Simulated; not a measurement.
# Y2Ge2Be2, a composed functional: a self-consistent calculation at fixed positions

Program: an electronic-structure code (development build), plane waves with its own PAW datasets. The cell is a known structure type with other elements put in, at an estimated volume, with no exact symmetry. It was generated, and needn't be a real material.

## Input

Lengths are in Å, energies in eV and positions fractional. Keys for the starting density, mixing and convergence are left out.

```yaml
crystal:
  lattice:
    - [3.87262316, 0.01639936, 0.00363429]
    - [1.91517681, -4.87980434, -0.06443054]
    - [-0.00517262, -0.07315952, -5.4702916]
  atoms:
    - { symbol: "Y", position: [0.299888, 0.39982, 0.756915] }
    - { symbol: "Y", position: [0.705471, 0.592537, 0.263617] }
    - { symbol: Ge, position: [0.576106, 0.805709, 0.743738] }
    - { symbol: Ge, position: [0.382312, 0.216984, 0.260521] }
    - { symbol: Be, position: [0.992958, 0.992957, 0.015601] }
    - { symbol: Be, position: [0.006447, 0.002109, 0.482456] }
kpoints:
  mp_grid: { grid: [5, 4, 4], shift: [0.5, 0.0, 0.0] }
magnetization:
  spin_polarized: false
scf:
  occupations: { method: fermi_dirac }
  lower_state_search: "off"
hamiltonian:
  pseudopotentials: { kind: paw }
  xc: { exchange: r2scan, correlation: pbesol }
basis:
  ecutwfc: 500
```

## Result

- Free energy: -16539.1854 eV per cell, -2756.5309 eV per atom (its zero depends on the PAW datasets)
- Energy extrapolated to zero smearing: -16539.1471 eV per cell
- Valence electrons: 54
- k-points at the start of the run: 42
- Spin: not polarised

Electrons near each atom are the smooth valence density's integral over a sphere (radii in Å: Y 1.40, Ge 1.40, Be 1.31). The spheres may overlap, only waves up to 11 Å⁻¹ are summed, and the values aren't ionic charges.

| Atom | Electrons |
|---|---|
| Y 1 | 8.98 |
| Y 2 | 9.06 |
| Ge 3 | 13.24 |
| Ge 4 | 13.30 |
| Be 5 | 1.66 |
| Be 6 | 1.77 |

Long-wave Fourier components of the smooth valence density, as its integral over the cell times exp(-iG·r), in electrons:

| h k l | d, Å | Re | Im |
|---|---|---|---|
| 0 0 1 | 5.469 | -1.66 | -0.27 |
| 0 1 0 | 4.886 | -4.09 | -0.73 |
| 0 1 1 | 3.694 | -13.4 | 1.36 |
| 1 0 0 | 3.611 | -19.4 | -2.25 |
| 0 1 -1 | 3.596 | 13.2 | -1.59 |
| 1 1 0 | 3.590 | -18.7 | -1.00 |
| 1 0 -1 | 3.029 | 1.87 | 1.46 |
| 1 1 1 | 3.013 | 3.18 | 1.12 |
| 1 0 1 | 2.997 | -0.22 | -2.14 |
| 1 1 -1 | 2.990 | -1.52 | 0.12 |
| 0 0 2 | 2.734 | -26.7 | 1.71 |
| 1 -1 0 | 2.503 | 12.6 | 0.86 |
| 1 2 0 | 2.482 | 13.8 | 0.19 |
| 0 2 0 | 2.443 | -11.1 | 2.21 |

This state isn't known to be the ground state.
